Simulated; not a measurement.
# Ba2Zn2P2F2, PBE: a self-consistent calculation at fixed positions

Program: an electronic-structure code (development build), plane waves with its own PAW datasets. The cell is strained, with displaced atoms. It was generated, and needn't be a real material.

## Input

Lengths are in Å, energies in eV and positions fractional. Keys for the starting density, mixing and convergence are left out.

```yaml
crystal:
  lattice:
    - [4.157508, -0.019586, -0.066886]
    - [-0.019586, 4.190148, -0.071959]
    - [-0.152194, -0.163738, 9.408449]
  atoms:
    - { symbol: Ba, position: [0.262476, 0.221477, 0.349562] }
    - { symbol: Ba, position: [0.753617, 0.783676, 0.656729] }
    - { symbol: Zn, position: [0.219723, 0.791979, 0.999281] }
    - { symbol: Zn, position: [0.760518, 0.18495, 0.017686] }
    - { symbol: P, position: [0.773777, 0.711984, 0.129186] }
    - { symbol: P, position: [0.246965, 0.155308, 0.853215] }
    - { symbol: F, position: [0.203277, 0.817217, 0.500413] }
    - { symbol: F, position: [0.835177, 0.276149, 0.50566] }
kpoints:
  mp_grid: { grid: [4, 4, 2], shift: [0.0, 0.0, 0.0] }
magnetization:
  spin_polarized: false
scf:
  occupations: { method: fermi_dirac }
  lower_state_search: "off"
hamiltonian:
  pseudopotentials: { kind: paw }
  xc: pbe
basis:
  ecutwfc: 420
```

## Result

- Free energy: -21672.8026 eV per cell, -2709.1003 eV per atom (its zero depends on the PAW datasets)
- Energy extrapolated to zero smearing: -21672.7982 eV per cell
- Valence electrons: 68
- k-points at the start of the run: 20
- Spin: not polarised

Electrons near each atom are the smooth valence density's integral over a sphere (radii in Å: Ba 1.40, Zn 1.40, P 1.39, F 0.96). The spheres may overlap, only waves up to 11 Å⁻¹ are summed, and the values aren't ionic charges.

| Atom | Electrons |
|---|---|
| Ba 1 | 7.45 |
| Ba 2 | 7.43 |
| Zn 3 | 11.68 |
| Zn 4 | 11.47 |
| P 5 | 4.69 |
| P 6 | 4.74 |
| F 7 | 6.76 |
| F 8 | 6.75 |

Long-wave Fourier components of the smooth valence density, as its integral over the cell times exp(-iG·r), in electrons:

| h k l | d, Å | Re | Im |
|---|---|---|---|
| 0 0 1 | 9.400 | 5.17 | -0.40 |
| 0 0 2 | 4.700 | 27.3 | -2.54 |
| 0 1 0 | 4.188 | 11.2 | 0.43 |
| 1 0 0 | 4.156 | 7.76 | -0.48 |
| 0 1 -1 | 3.876 | 9.12 | 0.04 |
| 1 0 -1 | 3.847 | 0.93 | 0.85 |
| 0 1 1 | 3.777 | -0.79 | 3.06 |
| 1 0 1 | 3.756 | -4.87 | 1.21 |
| 0 1 -2 | 3.182 | -2.31 | -0.58 |
| 1 0 -2 | 3.165 | -6.64 | 0.51 |
| 0 0 3 | 3.134 | 9.28 | -3.01 |
| 0 1 2 | 3.074 | 14.0 | 0.97 |
| 1 0 2 | 3.064 | 19.4 | -1.37 |
| 1 -1 0 | 2.965 | -14.5 | -3.42 |

This state isn't known to be the ground state.
